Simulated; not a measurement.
# Hg4Br4S4Cu4, a composed functional: a self-consistent calculation at fixed positions

Program: an electronic-structure code (development build), plane waves with its own PAW datasets. The cell is strained, with displaced atoms. It was generated, and needn't be a real material.

## Input

Lengths are in Å, energies in eV and positions fractional. Keys for the starting density, mixing and convergence are left out.

```yaml
crystal:
  lattice:
    - [9.985313, -0.017313, 0.033245]
    - [-0.015885, 9.164241, 0.010319]
    - [0.013745, 0.00465, 4.128575]
  atoms:
    - { symbol: Hg, position: [0.248351, 0.209159, 0.486627] }
    - { symbol: Hg, position: [0.788681, 0.768121, 0.492744] }
    - { symbol: Br, position: [0.282487, 0.983621, 0.013839] }
    - { symbol: Br, position: [0.746569, 0.030884, 0.968654] }
    - { symbol: Hg, position: [0.489842, 0.494117, 0.482839] }
    - { symbol: Hg, position: [0.988602, 0.486378, 0.546639] }
    - { symbol: S, position: [0.508304, 0.253237, 0.490018] }
    - { symbol: S, position: [0.508372, 0.759757, 0.465157] }
    - { symbol: S, position: [0.98029, 0.757608, 0.536334] }
    - { symbol: S, position: [0.994086, 0.246281, 0.483982] }
    - { symbol: Br, position: [0.245306, 0.569556, 0.990057] }
    - { symbol: Br, position: [0.773809, 0.451779, 0.052031] }
    - { symbol: Cu, position: [0.559961, 0.203175, 0.026928] }
    - { symbol: Cu, position: [0.430043, 0.799433, 0.940592] }
    - { symbol: Cu, position: [0.053341, 0.746082, 0.942304] }
    - { symbol: Cu, position: [0.945576, 0.185618, 0.030091] }
kpoints:
  mp_grid: { grid: [2, 2, 4], shift: [0.0, 0.0, 0.0] }
magnetization:
  spin_polarized: false
scf:
  occupations: { method: fermi_dirac, width: 0.0291 }
  lower_state_search: "off"
hamiltonian:
  pseudopotentials: { kind: paw }
  xc: { exchange: { pbe: 0.17, slater: 0.83 }, correlation: lda }
basis:
  ecutwfc: 420
```

## Result

- Free energy: -95017.8747 eV per cell, -5938.6172 eV per atom (its zero depends on the PAW datasets)
- Energy extrapolated to zero smearing: -95017.8747 eV per cell
- Valence electrons: 208
- k-points at the start of the run: 12
- Spin: not polarised

Electrons near each atom are the smooth valence density's integral over a sphere (radii in Å: Hg 1.40, Br 1.40, S 1.32, Cu 1.40). The spheres may overlap, only waves up to 11 Å⁻¹ are summed, and the values aren't ionic charges.

| Atom | Electrons |
|---|---|
| Hg 1 | 18.49 |
| Hg 2 | 18.99 |
| Br 3 | 6.13 |
| Br 4 | 6.12 |
| Hg 5 | 18.70 |
| Hg 6 | 18.73 |
| S 7 | 5.68 |
| S 8 | 5.38 |
| S 9 | 6.71 |
| S 10 | 5.70 |
| Br 11 | 6.06 |
| Br 12 | 6.05 |
| Cu 13 | 18.76 |
| Cu 14 | 18.79 |
| Cu 15 | 18.99 |
| Cu 16 | 18.76 |

Long-wave Fourier components of the smooth valence density, as its integral over the cell times exp(-iG·r), in electrons:

| h k l | d, Å | Re | Im |
|---|---|---|---|
| 1 0 0 | 9.985 | 5.33 | 0.19 |
| 0 1 0 | 9.164 | -11.6 | -0.23 |
| 1 -1 0 | 6.763 | -0.99 | -5.53 |
| 1 1 0 | 6.740 | -9.26 | 3.97 |
| 2 0 0 | 4.993 | 49.1 | 17.0 |
| 0 2 0 | 4.582 | -54.0 | -13.7 |
| 2 -1 0 | 4.391 | -14.2 | 3.18 |
| 2 1 0 | 4.378 | -35.8 | 1.08 |
| 1 -2 0 | 4.170 | -2.22 | 11.0 |
| 1 2 0 | 4.159 | -8.89 | -9.28 |
| 0 0 1 | 4.128 | 4.14 | 5.45 |
| 1 0 1 | 3.824 | 3.20 | 5.82 |
| 1 0 -1 | 3.806 | -8.29 | -7.61 |
| 0 1 1 | 3.767 | 20.3 | -0.63 |

This state isn't known to be the ground state.
